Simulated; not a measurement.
# Ca2Mn2Sb4, a composed functional: a self-consistent calculation at fixed positions

Program: an electronic-structure code (development build), plane waves with its own PAW datasets. The cell is a known structure type with other elements put in, at an estimated volume. It was generated, and needn't be a real material.

## Input

Lengths are in Å, energies in eV and positions fractional. Keys for the starting density, mixing and convergence are left out.

```yaml
crystal:
  lattice:
    - [4.360693, 0.0, 0.0]
    - [0.0, 4.360693, 0.0]
    - [0.0, 0.0, 10.736996]
  atoms:
    - { symbol: Ca, position: [0.0, 0.5, 0.724] }
    - { symbol: Ca, position: [0.5, 0.0, 0.276] }
    - { symbol: Mn, position: [0.0, 0.0, 0.0] }
    - { symbol: Mn, position: [0.5, 0.5, 0.0] }
    - { symbol: Sb, position: [0.0, 0.0, 0.5] }
    - { symbol: Sb, position: [0.5, 0.5, 0.5] }
    - { symbol: Sb, position: [0.0, 0.5, 0.1615] }
    - { symbol: Sb, position: [0.5, 0.0, 0.8385] }
kpoints:
  mp_grid: { grid: [4, 4, 2], shift: [0.5, 0.5, 0.5] }
magnetization:
  spin_polarized: false
scf:
  occupations: { method: gaussian, width: 0.0385 }
  lower_state_search: "off"
hamiltonian:
  pseudopotentials: { kind: paw }
  xc: { exchange: r2scan, correlation: pbe }
basis:
  ecutwfc: 500
```

## Result

- Free energy: -37445.5569 eV per cell, -4680.6946 eV per atom (its zero depends on the PAW datasets)
- Energy extrapolated to zero smearing: -37445.5515 eV per cell
- Valence electrons: 110
- k-points at the start of the run: 3
- Spin: not polarised

Electrons near each atom are the smooth valence density's integral over a sphere (radii in Å: Ca 1.40, Mn 1.40, Sb 1.40). The spheres may overlap, only waves up to 11 Å⁻¹ are summed, and the values aren't ionic charges.

| Atom | Electrons |
|---|---|
| Ca 1 | 8.39 |
| Ca 2 | 8.39 |
| Mn 3 | 14.13 |
| Mn 4 | 14.13 |
| Sb 5 | 13.11 |
| Sb 6 | 13.11 |
| Sb 7 | 13.18 |
| Sb 8 | 13.18 |

Long-wave Fourier components of the smooth valence density, as the integral over the cell of the density times exp(-iG·r), in electrons:

| h k l | d, Å | Re | Im |
|---|---|---|---|
| 0 0 1 | 10.737 | 12.5 | 0.00 |
| 0 0 2 | 5.369 | 25.2 | 0.00 |
| 0 1 1 | 4.040 | 0.00 | 5.08 |
| 0 1 -1 | 4.040 | 0.00 | -5.08 |
| 1 0 1 | 4.040 | 0.00 | -5.08 |
| 1 0 -1 | 4.040 | 0.00 | 5.08 |
| 0 0 3 | 3.579 | -11.3 | 0.00 |
| 0 1 2 | 3.385 | 0.00 | 21.4 |
| 0 1 -2 | 3.385 | 0.00 | -21.4 |
| 1 0 2 | 3.385 | 0.00 | -21.4 |
| 1 0 -2 | 3.385 | 0.00 | 21.4 |
| 1 1 0 | 3.083 | 9.79 | 0.00 |
| 1 -1 0 | 3.083 | 9.79 | 0.00 |
| 1 1 1 | 2.964 | -4.57 | 0.00 |

This state isn't known to be the ground state. Spin polarisation was switched off, and a magnetic state may lie much lower.
